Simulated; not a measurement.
# Bi2O9HgNb2, r2SCAN: a self-consistent calculation at fixed positions

Program: an electronic-structure code (development build), plane waves with its own PAW datasets. The cell is a known structure type with other elements put in, at an estimated volume. It was generated, and needn't be a real material.

## Input

Lengths are in Å, energies in eV and positions fractional. Keys for the starting density, mixing and convergence are left out.

```yaml
crystal:
  lattice:
    - [-2.73831, 2.743795, 0.0]
    - [2.73831, 0.0, 12.729255]
    - [2.73831, 2.743795, 0.0]
  atoms:
    - { symbol: Bi, position: [0.202, 0.404, 0.798] }
    - { symbol: Bi, position: [0.798, 0.596, 0.202] }
    - { symbol: O, position: [0.25, 0.5, 0.25] }
    - { symbol: O, position: [0.5, 0.0, 0.5] }
    - { symbol: Hg, position: [0.0, 0.0, 0.0] }
    - { symbol: O, position: [0.088, 0.176, 0.412] }
    - { symbol: O, position: [0.412, 0.824, 0.088] }
    - { symbol: Nb, position: [0.412, 0.824, 0.588], spin: 1.0 }
    - { symbol: Nb, position: [0.588, 0.176, 0.412], spin: 1.0 }
    - { symbol: O, position: [0.324, 0.648, 0.676] }
    - { symbol: O, position: [0.676, 0.352, 0.324] }
    - { symbol: O, position: [0.912, 0.824, 0.588] }
    - { symbol: O, position: [0.588, 0.176, 0.912] }
    - { symbol: O, position: [0.75, 0.5, 0.75] }
kpoints:
  mp_grid: { grid: [5, 2, 5], shift: [0.5, 0.5, 0.5] }
magnetization:
  spin_polarized: true
scf:
  occupations: { method: gaussian, width: 0.0996 }
hamiltonian:
  pseudopotentials: { kind: paw }
  xc: r2scan
basis:
  ecutwfc: 500
```

## Result

- Free energy: -52895.2831 eV per cell, -3778.2345 eV per atom (its zero depends on the PAW datasets)
- Energy extrapolated to zero smearing: -52895.2747 eV per cell
- Valence electrons: 130
- k-points at the start of the run: 15
- Spin: collinear
- Total spin moment of the cell: about -0.4 μB

Electrons near each atom are the smooth valence density's integral over a sphere (radii in Å: Bi 1.40, O 0.95, Hg 1.40, Nb 1.40). The spheres may overlap, only waves up to 11 Å⁻¹ are summed, and the values aren't ionic charges. The spin moments are the program's own, from other spheres that don't overlap.

| Atom | Electrons | Spin moment, μB |
|---|---|---|
| Bi 1 | 12.58 | -0.01 |
| Bi 2 | 12.58 | -0.01 |
| O 3 | 5.71 | -0.04 |
| O 4 | 5.57 | 0.01 |
| Hg 5 | 18.27 | 0.01 |
| O 6 | 5.81 | 0.00 |
| O 7 | 5.81 | 0.00 |
| Nb 8 | 11.82 | 0.02 |
| Nb 9 | 11.82 | 0.02 |
| O 10 | 5.52 | -0.20 |
| O 11 | 5.52 | -0.20 |
| O 12 | 5.81 | 0.00 |
| O 13 | 5.81 | 0.00 |
| O 14 | 5.71 | -0.04 |

Long-wave Fourier components of the smooth valence density, as its integral over the cell times exp(-iG·r), in electrons:

| h k l | d, Å | Re | Im |
|---|---|---|---|
| 0 1 0 | 12.729 | 4.46 | 0.00 |
| 0 2 0 | 6.365 | 13.9 | 0.00 |
| 0 3 0 | 4.243 | -12.9 | 0.00 |
| 0 0 1 | 3.832 | -3.08 | 0.00 |
| 0 1 1 | 3.832 | -3.08 | 0.00 |
| 1 0 0 | 3.832 | -3.08 | 0.00 |
| 1 -1 0 | 3.832 | -3.08 | 0.00 |
| 0 1 -1 | 3.526 | 5.89 | 0.00 |
| 0 2 1 | 3.526 | 5.89 | 0.00 |
| 1 1 0 | 3.526 | 5.89 | 0.00 |
| 1 -2 0 | 3.526 | 5.89 | 0.00 |
| 0 4 0 | 3.182 | -2.56 | 0.00 |
| 0 2 -1 | 3.084 | 30.1 | 0.00 |
| 0 3 1 | 3.084 | 30.1 | 0.00 |

This state isn't known to be the ground state.
